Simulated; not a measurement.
# O2C2BH3, PBE: a self-consistent calculation at fixed positions

Program: an electronic-structure code (development build), plane waves with its own PAW datasets. The system is an isolated atom, molecule or cluster in a periodic box.

## Input

Lengths are in Å, energies in eV and positions fractional. Keys for the starting density, mixing and convergence are left out.

```yaml
crystal:
  lattice:
    - [13.734574, 0.0, 0.0]
    - [0.0, 11.862843, 0.0]
    - [0.0, 0.0, 10.748468]
  atoms:
    - { symbol: O, position: [0.33027372, 0.617615351, 0.482580902] }
    - { symbol: C, position: [0.417567823, 0.594735598, 0.485247535] }
    - { symbol: B, position: [0.518728243, 0.572416772, 0.486857948] }
    - { symbol: C, position: [0.632079867, 0.543708406, 0.48367539] }
    - { symbol: O, position: [0.646403133, 0.429244833, 0.442878822] }
    - { symbol: H, position: [0.66972628, 0.598669826, 0.422029337] }
    - { symbol: H, position: [0.660729382, 0.551415108, 0.577970663] }
    - { symbol: H, position: [0.6288561, 0.382384649, 0.507998189] }
kpoints:
  mp_grid: { grid: [1, 1, 1], shift: [0.0, 0.0, 0.0] }
magnetization:
  spin_polarized: false
scf:
  occupations: { method: cold, width: 0.1537 }
  lower_state_search: "off"
hamiltonian:
  pseudopotentials: { kind: paw }
  xc: pbe
basis:
  ecutwfc: 420
```

## Result

- Free energy: -1835.3256 eV per cell, -229.4157 eV per atom (its zero depends on the PAW datasets)
- Energy extrapolated to zero smearing: -1835.2928 eV per cell
- Valence electrons: 26
- k-points at the start of the run: 1
- Spin: not polarised

Electrons near each atom are the smooth valence density's integral over a sphere (radii in Å: O 0.95, C 1.06, B 1.15, H 0.66). The spheres may overlap, only waves up to 11 Å⁻¹ are summed, and the values aren't ionic charges.

| Atom | Electrons |
|---|---|
| O 1 | 5.81 |
| C 2 | 4.74 |
| B 3 | 3.30 |
| C 4 | 4.68 |
| O 5 | 5.97 |
| H 6 | 0.90 |
| H 7 | 0.88 |
| H 8 | 1.17 |

Long-wave Fourier components of the smooth valence density, as its integral over the cell times exp(-iG·r), in electrons:

| h k l | d, Å | Re | Im |
|---|---|---|---|
| 1 0 0 | 13.735 | -16.9 | 3.06 |
| 0 1 0 | 11.863 | -21.5 | 6.09 |
| 0 0 1 | 10.748 | -24.3 | -3.77 |
| 1 1 0 | 8.978 | 19.4 | -7.76 |
| 1 -1 0 | 8.978 | 8.68 | 0.34 |
| 1 0 1 | 8.465 | 17.1 | -0.16 |
| 1 0 -1 | 8.465 | 14.5 | -4.82 |
| 0 1 1 | 7.965 | 20.1 | -2.73 |
| 0 1 -1 | 7.965 | 20.1 | -9.01 |
| 1 1 1 | 6.890 | -19.5 | 4.10 |
| 1 1 -1 | 6.890 | -17.1 | 10.0 |
| 1 -1 1 | 6.890 | -9.20 | -1.66 |
| 1 -1 -1 | 6.890 | -6.82 | 0.22 |
| 2 0 0 | 6.867 | -1.58 | -4.17 |

This state isn't known to be the ground state.
